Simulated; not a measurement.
# NiKCa2O2, a composed functional: a self-consistent calculation at fixed positions

Program: an electronic-structure code (development build), plane waves with its own PAW datasets. The cell is a known structure type with other elements put in, at an estimated volume. It was generated, and needn't be a real material.

## Input

Lengths are in Å, energies in eV and positions fractional. Keys for the starting density, mixing and convergence are left out.

```yaml
crystal:
  lattice:
    - [0.0, 4.434127, 0.0]
    - [4.434127, 0.0, 0.0]
    - [2.217063, 2.217063, -5.580318]
  atoms:
    - { symbol: Ni, position: [0.0, 0.0, 0.0], spin: 2.0 }
    - { symbol: K, position: [0.581, 0.581, 0.838] }
    - { symbol: Ca, position: [0.266, 0.766, 0.468] }
    - { symbol: Ca, position: [0.766, 0.266, 0.468] }
    - { symbol: O, position: [0.833, 0.833, 0.334] }
    - { symbol: O, position: [0.159, 0.159, 0.682] }
kpoints:
  mp_grid: { grid: [3, 3, 2], shift: [0, 0, 0] }
magnetization:
  spin_polarized: true
scf:
  occupations: { method: fermi_dirac }
hamiltonian:
  pseudopotentials: { kind: paw }
  xc:
    exchange: pbe
    correlation: pbe
    exx: { coeff: 0.122, omega: 0.282 }
basis:
  ecutwfc: 420
```

## Result

The hybrid ran on the mesh above. Its free energy and density were then corrected to a 5×5×3 mesh, by adding the change that a PBE run showed between the two meshes.

- Free energy: -12148.0275 eV per cell, -2024.6712 eV per atom (its zero depends on the PAW datasets)
- Valence electrons: 59
- k-points at the start of the run: 8
- Spin: collinear
- Total spin moment of the cell: about 0.7 μB

Electrons near each atom are the smooth valence density's integral over a sphere (radii in Å: Ni 1.38, K 1.40, Ca 1.40, O 0.95). The spheres may overlap, only waves up to 11 Å⁻¹ are summed, and the values aren't ionic charges. The spin moments are the program's own, from other spheres that don't overlap.

| Atom | Electrons | Spin moment, μB |
|---|---|---|
| Ni 1 | 18.13 | 0.21 |
| K 2 | 7.93 | 0.02 |
| Ca 3 | 8.58 | 0.05 |
| Ca 4 | 8.58 | 0.05 |
| O 5 | 5.72 | 0.01 |
| O 6 | 5.68 | 0.03 |

Long-wave Fourier components of the smooth valence density, as its integral over the cell times exp(-iG·r), in electrons:

| h k l | d, Å | Re | Im |
|---|---|---|---|
| 0 0 1 | 5.580 | -0.48 | 3.08 |
| 0 1 0 | 4.121 | 15.3 | 3.16 |
| 1 0 0 | 4.121 | 15.3 | 3.16 |
| 0 1 1 | 4.121 | 15.3 | -3.16 |
| 1 0 1 | 4.121 | 15.3 | -3.16 |
| 1 1 1 | 3.135 | 16.8 | 0.00 |
| 1 -1 0 | 3.135 | 16.8 | 0.00 |
| 0 1 2 | 2.850 | 4.40 | -4.04 |
| 0 1 -1 | 2.850 | 4.40 | 4.04 |
| 1 0 2 | 2.850 | 4.40 | -4.04 |
| 1 0 -1 | 2.850 | 4.40 | 4.04 |
| 0 0 2 | 2.790 | 16.2 | 8.82 |
| 1 1 0 | 2.733 | 21.5 | -6.14 |
| 1 -1 1 | 2.733 | 21.6 | 6.14 |

This state isn't known to be the ground state.
